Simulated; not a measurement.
# PdI2Cs2Br4, r2SCAN0: a self-consistent calculation at fixed positions

Program: an electronic-structure code (development build), plane waves with its own PAW datasets. The cell matches entry 1535198 of the Crystallography Open Database, at 1.011 times its volume per atom.

## Input

Lengths are in Å, energies in eV and positions fractional. Keys for the starting density, mixing and convergence are left out.

```yaml
crystal:
  lattice:
    - [-4.260556, 4.260556, 4.559511]
    - [4.260556, -4.260556, 4.559511]
    - [4.260556, 4.260556, -4.559511]
  atoms:
    - { symbol: Pd, position: [0.0, 0.0, 0.0] }
    - { symbol: I, position: [0.34815, 0.34815, 0.0] }
    - { symbol: I, position: [0.65185, 0.65185, 0.0] }
    - { symbol: Cs, position: [0.75, 0.25, 0.5] }
    - { symbol: Cs, position: [0.25, 0.75, 0.5] }
    - { symbol: Br, position: [0.20356, 0.20356, 0.40712] }
    - { symbol: Br, position: [0.20356, 0.79644, 0.0] }
    - { symbol: Br, position: [0.79644, 0.79644, 0.59288] }
    - { symbol: Br, position: [0.79644, 0.20356, 0.0] }
kpoints:
  mp_grid: { grid: [2, 2, 2], shift: [0, 0, 0] }
magnetization:
  spin_polarized: false
scf:
  occupations: { method: fermi_dirac }
hamiltonian:
  pseudopotentials: { kind: paw }
  xc: r2scan0
basis:
  ecutwfc: 500
```

## Result

The hybrid ran on the mesh above. Its free energy and density were then corrected to a 3×3×3 mesh, by adding the change that an r2SCAN run showed between the two meshes.

- Free energy: -44592.7828 eV per cell, -4954.7536 eV per atom (its zero depends on the PAW datasets)
- Valence electrons: 98
- k-points at the start of the run: 4
- Spin: not polarised

Electrons near each atom are the smooth valence density's integral over a sphere (radii in Å: Pd 1.40, I 1.40, Cs 1.40, Br 1.40). The spheres may overlap, only waves up to 11 Å⁻¹ are summed, and the values aren't ionic charges.

| Atom | Electrons |
|---|---|
| Pd 1 | 17.32 |
| I 2 | 15.01 |
| I 3 | 15.01 |
| Cs 4 | 6.67 |
| Cs 5 | 6.67 |
| Br 6 | 6.13 |
| Br 7 | 6.13 |
| Br 8 | 6.13 |
| Br 9 | 6.13 |

Long-wave Fourier components of the smooth valence density, as its integral over the cell times exp(-iG·r), in electrons:

| h k l | d, Å | Re | Im |
|---|---|---|---|
| 0 1 0 | 6.226 | 5.59 | 0.00 |
| 0 1 -1 | 6.226 | 5.59 | 0.00 |
| 1 0 0 | 6.226 | 5.59 | 0.00 |
| 1 0 -1 | 6.226 | 5.59 | 0.00 |
| 0 0 1 | 6.025 | 34.0 | 0.00 |
| 1 -1 0 | 6.025 | 34.0 | 0.00 |
| 1 1 -1 | 4.559 | 14.4 | 0.00 |
| 1 -1 1 | 4.261 | 34.2 | 0.00 |
| 1 -1 -1 | 4.261 | 34.2 | 0.00 |
| 0 2 -1 | 3.636 | 14.9 | 0.00 |
| 1 1 0 | 3.636 | 14.9 | 0.00 |
| 1 1 -2 | 3.636 | 14.9 | 0.00 |
| 2 0 -1 | 3.636 | 14.9 | 0.00 |
| 0 1 1 | 3.516 | -3.86 | 0.00 |

This state isn't known to be the ground state.
